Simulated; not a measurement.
# Ag2As4CePr, PBE: a self-consistent calculation at fixed positions

Program: an electronic-structure code (development build), plane waves with its own PAW datasets. The cell is a crystal's, with a point defect. It was generated, and needn't be a real material.

## Input

Lengths are in Å, energies in eV and positions fractional. Keys for the starting density, mixing and convergence are left out.

```yaml
crystal:
  lattice:
    - [3.960571, 0.044665, -0.014151]
    - [0.044665, 3.994322, 0.085549]
    - [-0.03653, 0.220837, 9.935311]
  atoms:
    - { symbol: Ag, position: [0.763616, 0.249189, 0.994984] }
    - { symbol: Ag, position: [0.236632, 0.745114, 0.006537] }
    - { symbol: As, position: [0.253301, 0.244701, 0.174923] }
    - { symbol: As, position: [0.766439, 0.753129, 0.815995] }
    - { symbol: Ce, position: [0.275487, 0.18915, 0.733835], spin: 7.0 }
    - { symbol: Pr, position: [0.750395, 0.722741, 0.277904], spin: -6.0 }
    - { symbol: As, position: [0.770868, 0.213898, 0.50325] }
    - { symbol: As, position: [0.214506, 0.760243, 0.499442] }
kpoints:
  mp_grid: { grid: [5, 5, 2], shift: [0.5, 0.0, 0.5] }
magnetization:
  spin_polarized: true
scf:
  occupations: { method: gaussian, width: 0.1165 }
  lower_state_search: "off"
hamiltonian:
  pseudopotentials: { kind: paw }
  xc: pbe
basis:
  ecutwfc: 420
```

## Result

- Free energy: -48121.0729 eV per cell, -6015.1341 eV per atom (its zero depends on the PAW datasets)
- Valence electrons: 123
- Spin: collinear
- Total spin moment of the cell: about -1.8 μB

Electrons near each atom are the smooth valence density's integral over a sphere (radii in Å: Ag 1.40, As 1.40, Ce 1.40, Pr 1.40). The spheres may overlap, only waves up to 11 Å⁻¹ are summed, and the values aren't ionic charges. The spin moments are the program's own, from other spheres that don't overlap.

| Atom | Electrons | Spin moment, μB |
|---|---|---|
| Ag 1 | 18.30 | 0.01 |
| Ag 2 | 18.31 | 0.01 |
| As 3 | 14.30 | 0.03 |
| As 4 | 14.33 | 0.00 |
| Ce 5 | 9.48 | 0.23 |
| Pr 6 | 10.55 | -1.94 |
| As 7 | 14.12 | 0.00 |
| As 8 | 14.13 | 0.01 |

Long-wave Fourier components of the smooth valence density, as its integral over the cell times exp(-iG·r), in electrons:

| h k l | d, Å | Re | Im |
|---|---|---|---|
| 0 0 1 | 9.928 | 16.8 | -0.48 |
| 0 0 2 | 4.964 | 24.8 | -0.14 |
| 0 1 0 | 3.991 | 4.87 | 1.71 |
| 1 0 0 | 3.960 | 6.55 | 1.27 |
| 0 1 1 | 3.760 | -9.87 | 2.01 |
| 1 0 -1 | 3.688 | 7.52 | -1.72 |
| 1 0 1 | 3.668 | -9.73 | -1.14 |
| 0 1 -1 | 3.648 | 3.23 | -4.97 |
| 0 0 3 | 3.309 | -10.4 | -1.19 |
| 0 1 2 | 3.179 | -16.3 | -2.68 |
| 1 0 -2 | 3.108 | 26.2 | -2.63 |
| 1 0 2 | 3.084 | -14.3 | -0.50 |
| 0 1 -2 | 3.046 | 18.6 | -0.89 |
| 1 1 0 | 2.843 | 15.0 | 2.17 |

This state isn't known to be the ground state. An open f shell has many self-consistent states, and a run often ends in a higher one.
